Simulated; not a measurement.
# Sn8Mo2Li2, a composed functional: a self-consistent calculation at fixed positions

Program: an electronic-structure code (development build), plane waves with its own PAW datasets. The cell is a known structure type with other elements put in, then strained and with its atoms displaced. It was generated, and needn't be a real material.

## Input

Lengths are in Å, energies in eV and positions fractional. Keys for the starting density, mixing and convergence are left out.

```yaml
crystal:
  lattice:
    - [-0.035216, 6.633407, 0.021335]
    - [6.714375, -0.035216, -0.009319]
    - [3.347434, 3.281113, -5.745093]
  atoms:
    - { symbol: Sn, position: [0.732558, 0.595053, 0.188539] }
    - { symbol: Sn, position: [0.491251, 0.991523, 0.284731] }
    - { symbol: Sn, position: [0.028997, 0.195808, 0.293387] }
    - { symbol: Sn, position: [0.2556, 0.641713, 0.298921] }
    - { symbol: Sn, position: [0.82311, 0.29362, 0.70243] }
    - { symbol: Sn, position: [0.956449, 0.771525, 0.762932] }
    - { symbol: Sn, position: [0.4336, 0.980937, 0.750279] }
    - { symbol: Sn, position: [0.305409, 0.502117, 0.701581] }
    - { symbol: Mo, position: [0.228457, 0.231903, 0.536743] }
    - { symbol: Mo, position: [0.788524, 0.766194, 0.527953] }
    - { symbol: Li, position: [0.986982, 0.000902, 0.012021] }
    - { symbol: Li, position: [0.492021, 0.493656, 0.02374] }
kpoints:
  mp_grid: { grid: [3, 3, 3], shift: [0.0, 0.5, 0.0] }
magnetization:
  spin_polarized: false
scf:
  occupations: { method: fermi_dirac }
  lower_state_search: "off"
hamiltonian:
  pseudopotentials: { kind: paw }
  xc: { exchange: slater, correlation: lyp }
basis:
  ecutwfc: 420
```

## Result

- Free energy: -56534.8276 eV per cell, -4711.2356 eV per atom (its zero depends on the PAW datasets)
- Energy extrapolated to zero smearing: -56534.6919 eV per cell
- Valence electrons: 146
- k-points at the start of the run: 14
- Spin: not polarised

Electrons near each atom are the smooth valence density's integral over a sphere (radii in Å: Sn 1.40, Mo 1.40, Li 1.40). The spheres may overlap, only waves up to 11 Å⁻¹ are summed, and the values aren't ionic charges.

| Atom | Electrons |
|---|---|
| Sn 1 | 12.42 |
| Sn 2 | 12.28 |
| Sn 3 | 12.37 |
| Sn 4 | 12.58 |
| Sn 5 | 12.40 |
| Sn 6 | 12.67 |
| Sn 7 | 12.31 |
| Sn 8 | 12.33 |
| Mo 9 | 13.00 |
| Mo 10 | 12.66 |
| Li 11 | 2.93 |
| Li 12 | 2.96 |

Long-wave Fourier components of the smooth valence density, as its integral over the cell times exp(-iG·r), in electrons:

| h k l | d, Å | Re | Im |
|---|---|---|---|
| 0 1 1 | 5.805 | 0.18 | 7.13 |
| 0 1 0 | 5.792 | -0.60 | 7.10 |
| 1 0 0 | 5.762 | 4.33 | -5.10 |
| 0 0 1 | 5.751 | -28.9 | 5.27 |
| 1 0 1 | 5.730 | -5.00 | 14.0 |
| 1 -1 0 | 4.744 | 6.49 | 6.36 |
| 1 1 1 | 4.694 | -3.50 | -1.96 |
| 1 -1 -1 | 3.671 | -15.2 | -7.35 |
| 1 -1 1 | 3.648 | 2.01 | -11.5 |
| 1 1 0 | 3.641 | -17.3 | -4.75 |
| 1 1 2 | 3.632 | -10.8 | 9.26 |
| 0 2 1 | 3.357 | -7.94 | -5.83 |
| 0 1 2 | 3.333 | -3.16 | 8.40 |
| 1 0 -1 | 3.329 | -3.15 | 3.57 |

This state isn't known to be the ground state.
